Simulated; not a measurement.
# Se6Al4, r2SCAN: a self-consistent calculation at fixed positions

Program: an electronic-structure code (development build), plane waves with its own PAW datasets. The cell matches entry 2310488 of the Crystallography Open Database, at 0.960 times its volume per atom.

## Input

Lengths are in Å, energies in eV and positions fractional. Keys for the starting density, mixing and convergence are left out.

```yaml
crystal:
  lattice:
    - [5.76184834, 3.31996912, 0.0]
    - [5.76184834, -3.31996912, 0.0]
    - [3.73042188, 0.0, -6.18400239]
  atoms:
    - { symbol: Se, position: [0.75, 0.5834, 0.0] }
    - { symbol: Se, position: [0.5834, 0.75, 0.5] }
    - { symbol: Se, position: [0.0833, 0.9167, 0.0] }
    - { symbol: Se, position: [0.9167, 0.0833, 0.5] }
    - { symbol: Se, position: [0.4166, 0.25, 0.0] }
    - { symbol: Se, position: [0.25, 0.4166, 0.5] }
    - { symbol: Al, position: [0.4583, 0.6249, 0.875] }
    - { symbol: Al, position: [0.6249, 0.4583, 0.375] }
    - { symbol: Al, position: [0.125, 0.2916, 0.875] }
    - { symbol: Al, position: [0.2916, 0.125, 0.375] }
kpoints:
  mp_grid: { grid: [3, 3, 3], shift: [0.0, 0.0, 0.0] }
magnetization:
  spin_polarized: false
scf:
  occupations: { method: fermi_dirac, width: 0.1386 }
  lower_state_search: "off"
hamiltonian:
  pseudopotentials: { kind: paw }
  xc: r2scan
basis:
  ecutwfc: 500
```

## Result

- Free energy: -35039.7361 eV per cell, -3503.9736 eV per atom (its zero depends on the PAW datasets)
- Energy extrapolated to zero smearing: -35039.7359 eV per cell
- Valence electrons: 108
- k-points at the start of the run: 10
- Spin: not polarised

Electrons near each atom are the smooth valence density's integral over a sphere (radii in Å: Se 1.40, Al 1.40). The spheres may overlap, only waves up to 11 Å⁻¹ are summed, and the values aren't ionic charges.

| Atom | Electrons |
|---|---|
| Se 1 | 15.37 |
| Se 2 | 15.37 |
| Se 3 | 15.20 |
| Se 4 | 15.20 |
| Se 5 | 15.36 |
| Se 6 | 15.36 |
| Al 7 | 2.40 |
| Al 8 | 2.40 |
| Al 9 | 2.40 |
| Al 10 | 2.40 |

Long-wave Fourier components of the smooth valence density, as its integral over the cell times exp(-iG·r), in electrons:

| h k l | d, Å | Re | Im |
|---|---|---|---|
| 0 1 0 | 5.509 | -1.77 | -2.09 |
| 1 0 0 | 5.509 | -1.77 | -2.09 |
| 1 1 0 | 4.934 | 0.29 | -2.99 |
| 0 1 1 | 4.870 | -1.43 | 0.21 |
| 1 0 1 | 4.870 | 1.43 | -0.21 |
| 0 1 -1 | 3.627 | 0.05 | 0.81 |
| 1 0 -1 | 3.627 | -0.05 | -0.81 |
| 1 1 2 | 3.582 | 1.55 | -0.02 |
| 1 2 1 | 3.325 | 0.02 | 36.4 |
| 2 1 1 | 3.325 | -0.02 | -36.4 |
| 1 -1 0 | 3.320 | 36.3 | 0.00 |
| 0 1 2 | 3.106 | 0.41 | -0.53 |
| 1 0 2 | 3.106 | 0.41 | -0.53 |
| 0 0 2 | 3.092 | 67.1 | 2.13 |

This state isn't known to be the ground state.
